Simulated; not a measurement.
# YbRbO2, r2SCAN +U with spin-orbit coupling: a self-consistent calculation at fixed positions

Program: an electronic-structure code (development build), plane waves with its own PAW datasets. The cell is a known structure type with other elements put in, at an estimated volume. It was generated, and needn't be a real material.

## Input

Lengths are in Å, energies in eV and positions fractional. Keys for the starting density, mixing and convergence are left out.

```yaml
crystal:
  lattice:
    - [3.674867, 0.0, 0.0]
    - [-1.837433, 3.182529, 0.0]
    - [0.0, -2.121683, 6.434379]
  atoms:
    - { symbol: Yb, position: [0.5, 0.0, 0.5], spin: 1, spin_axis: [1.0, 0.0, 0.0] }
    - { symbol: Rb, position: [0.0, 0.0, 0.0] }
    - { symbol: O, position: [0.22, 0.44, 0.66] }
    - { symbol: O, position: [0.78, 0.56, 0.34] }
kpoints:
  mp_grid: { grid: [6, 6, 3], shift: [0.0, 0.0, 0.0] }
magnetization:
  noncollinear: true
  spin_orbit: true
scf:
  occupations: { method: gaussian, width: 0.0107 }
hamiltonian:
  pseudopotentials: { kind: paw_fr }
  xc: r2scan
  hubbard:
    projectors: all-electron-ortho-atomic
    sites: [{ species: Yb, l: f, u_eff: 2.65 }]
basis:
  ecutwfc: 500
```

## Result

- Free energy: -18198.0975 eV per cell, -4549.5244 eV per atom (its zero depends on the PAW datasets)
- Energy extrapolated to zero smearing: -18198.0975 eV per cell
- Valence electrons: 45
- k-points at the start of the run: 34
- Spin: spinor wavefunctions
- Total spin moment of the cell: about (0.9, 0.0, 0.0) μB

Electrons near each atom are the smooth valence density's integral over a sphere (radii in Å: Yb 1.40, Rb 1.40, O 0.95). The spheres may overlap, only waves up to 11 Å⁻¹ are summed, and the values aren't ionic charges. The spin moments are the program's own, under a smooth weight round each atom that overlaps its neighbours', so an atom can show some of a neighbour's spin and they needn't add up to the total.

| Atom | Electrons | Spin moment (x, y, z), μB |
|---|---|---|
| Yb 1 | 21.86 | 0.84, 0.00, 0.00 |
| Rb 2 | 7.49 | 0.00, 0.00, 0.00 |
| O 3 | 5.65 | 0.04, 0.00, 0.00 |
| O 4 | 5.65 | 0.04, 0.00, 0.00 |

Eigenvalues of the Hubbard occupation matrices (spin and orbital together):

- Yb 1 4f: 0.07 1.00 1.00 1.00 1.00 1.00 1.00 1.00 1.00 1.00 1.00 1.00 1.00 1.00

Long-wave Fourier components of the smooth valence density, as the integral over the cell of the density times exp(-iG·r), in electrons:

| h k l | d, Å | Re | Im |
|---|---|---|---|
| 0 0 1 | 6.434 | -20.5 | 0.00 |
| 0 0 2 | 3.217 | 17.3 | 0.00 |
| 0 1 -1 | 3.140 | -10.4 | 0.00 |
| 1 0 0 | 3.140 | -10.4 | 0.00 |
| 1 -1 0 | 3.140 | -10.4 | 0.00 |
| 0 1 0 | 3.022 | 11.9 | 0.00 |
| 1 0 -1 | 3.022 | 11.9 | 0.00 |
| 1 -1 1 | 3.022 | 11.9 | 0.00 |
| 1 0 1 | 2.657 | 24.8 | 0.00 |
| 1 -1 -1 | 2.657 | 24.8 | 0.00 |
| 0 1 -2 | 2.657 | 24.8 | 0.00 |
| 0 1 1 | 2.456 | -4.96 | 0.00 |
| 1 0 -2 | 2.456 | -4.96 | 0.00 |
| 1 -1 2 | 2.456 | -4.96 | 0.00 |

This state isn't known to be the ground state.
